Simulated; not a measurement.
# Ti2Ge2Gd2, PBE +U: a self-consistent calculation at fixed positions

Program: an electronic-structure code (development build), plane waves with its own PAW datasets. The cell is a known structure type with other elements put in, at an estimated volume. It was generated, and needn't be a real material.

## Input

Lengths are in Å, energies in eV and positions fractional. Keys for the starting density, mixing and convergence are left out.

```yaml
crystal:
  lattice:
    - [0.0, 4.08304749, 0.0]
    - [4.08304749, 0.0, 0.0]
    - [2.04152425, 2.04152425, -7.75869185]
  atoms:
    - { symbol: Ti, position: [0.5, 0.0, 0.0] }
    - { symbol: Ti, position: [0.0, 0.5, 0.0] }
    - { symbol: Ge, position: [0.134, 0.134, 0.732] }
    - { symbol: Ge, position: [0.866, 0.866, 0.268] }
    - { symbol: Gd, position: [0.323, 0.323, 0.354] }
    - { symbol: Gd, position: [0.677, 0.677, 0.646] }
kpoints:
  mp_grid: { grid: [5, 5, 3], shift: [0.0, 0.0, 0.0] }
magnetization:
  spin_polarized: true
scf:
  occupations: { method: fermi_dirac }
hamiltonian:
  pseudopotentials: { kind: paw }
  xc: pbe
  hubbard:
    projectors: all-electron-ortho-atomic
    sites:
      - { species: Gd, l: f, u_eff: 5.25 }
      - { species: Ti, l: d, u_eff: 4.66 }
basis:
  ecutwfc: 420
```

## Result

- Free energy: -32250.4514 eV per cell, -5375.0752 eV per atom (its zero depends on the PAW datasets)
- Energy extrapolated to zero smearing: -32250.4071 eV per cell
- Valence electrons: 88
- k-points at the start of the run: 38 (the crystal's symmetry wasn't imposed)
- Spin: collinear
- Total spin moment of the cell: about 14.4 μB

Electrons near each atom are the smooth valence density's integral over a sphere (radii in Å: Ti 1.40, Ge 1.40, Gd 1.40). The spheres may overlap, only waves up to 11 Å⁻¹ are summed, and the values aren't ionic charges. The spin moments are the program's own, from other spheres that don't overlap.

| Atom | Electrons | Spin moment, μB |
|---|---|---|
| Ti 1 | 10.72 | -1.58 |
| Ti 2 | 10.70 | 1.46 |
| Ge 3 | 13.16 | -0.06 |
| Ge 4 | 13.16 | -0.06 |
| Gd 5 | 15.73 | 7.12 |
| Gd 6 | 15.73 | 7.12 |

Long-wave Fourier components of the smooth valence density, as its integral over the cell times exp(-iG·r), in electrons:

| h k l | d, Å | Re | Im |
|---|---|---|---|
| 0 0 1 | 7.759 | -0.84 | 0.00 |
| 0 1 1 | 3.949 | 3.53 | 0.00 |
| 1 0 1 | 3.949 | 3.52 | 0.00 |
| 0 1 0 | 3.949 | 3.53 | 0.00 |
| 1 0 0 | 3.949 | 3.52 | 0.00 |
| 0 0 2 | 3.879 | -10.9 | 0.00 |
| 0 1 2 | 3.205 | 4.88 | 0.00 |
| 1 0 2 | 3.205 | 4.85 | 0.00 |
| 0 1 -1 | 3.205 | 4.88 | 0.00 |
| 1 0 -1 | 3.205 | 4.85 | 0.00 |
| 1 -1 0 | 2.887 | 25.0 | 0.00 |
| 1 1 1 | 2.887 | 25.0 | 0.00 |
| 1 1 2 | 2.706 | -26.8 | 0.00 |
| 1 -1 1 | 2.706 | -26.8 | 0.00 |

This state isn't known to be the ground state.
